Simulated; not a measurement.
# Ge2O4, B3LYP: a self-consistent calculation at fixed positions

Program: an electronic-structure code (development build), plane waves with its own PAW datasets. The cell matches entry 9007532 of the Crystallography Open Database, at 1.026 times its volume per atom.

## Input

Lengths are in Å, energies in eV and positions fractional. Keys for the starting density, mixing and convergence are left out.

```yaml
crystal:
  lattice:
    - [4.435778, 0.0, 0.0]
    - [0.0, 4.435778, 0.0]
    - [0.0, 0.0, 2.887417]
  atoms:
    - { symbol: Ge, position: [0.0, 0.0, 0.0] }
    - { symbol: Ge, position: [0.5, 0.5, 0.5] }
    - { symbol: O, position: [0.3059, 0.3059, 0.0] }
    - { symbol: O, position: [0.1941, 0.8059, 0.5] }
    - { symbol: O, position: [0.6941, 0.6941, 0.0] }
    - { symbol: O, position: [0.8059, 0.1941, 0.5] }
kpoints:
  mp_grid: { grid: [3, 3, 4], shift: [0, 0, 0] }
magnetization:
  spin_polarized: false
scf:
  occupations: { method: gaussian, width: 0.0459 }
hamiltonian:
  pseudopotentials: { kind: paw }
  xc: b3lyp
basis:
  ecutwfc: 420
```

## Result

The hybrid ran on the mesh above. Its free energy and density were then corrected to a 4×4×6 mesh, by adding the change that a BLYP run showed between the two meshes.

- Free energy: -10885.7349 eV per cell, -1814.2891 eV per atom (its zero depends on the PAW datasets)
- Valence electrons: 52
- k-points at the start of the run: 9
- Spin: not polarised

Electrons near each atom are the smooth valence density's integral over a sphere (radii in Å: Ge 1.40, O 0.95). The spheres may overlap, only waves up to 11 Å⁻¹ are summed, and the values aren't ionic charges.

| Atom | Electrons |
|---|---|
| Ge 1 | 14.33 |
| Ge 2 | 14.33 |
| O 3 | 5.86 |
| O 4 | 5.86 |
| O 5 | 5.86 |
| O 6 | 5.86 |

Long-wave Fourier components of the smooth valence density, as its integral over the cell times exp(-iG·r), in electrons:

| h k l | d, Å | Re | Im |
|---|---|---|---|
| 1 1 0 | 3.137 | 21.4 | 0.00 |
| 1 -1 0 | 3.137 | 21.4 | 0.00 |
| 0 1 1 | 2.420 | 11.4 | 0.00 |
| 0 1 -1 | 2.420 | 11.4 | 0.00 |
| 1 0 1 | 2.420 | 11.4 | 0.00 |
| 1 0 -1 | 2.420 | 11.4 | 0.00 |
| 0 2 0 | 2.218 | 5.29 | 0.00 |
| 2 0 0 | 2.218 | 5.29 | 0.00 |
| 1 1 1 | 2.124 | -11.8 | 0.00 |
| 1 1 -1 | 2.124 | -11.8 | 0.00 |
| 1 -1 1 | 2.124 | 11.8 | 0.00 |
| 1 -1 -1 | 2.124 | 11.8 | 0.00 |
| 1 2 0 | 1.984 | 7.43 | 0.00 |
| 1 -2 0 | 1.984 | -7.43 | 0.00 |

This state isn't known to be the ground state.
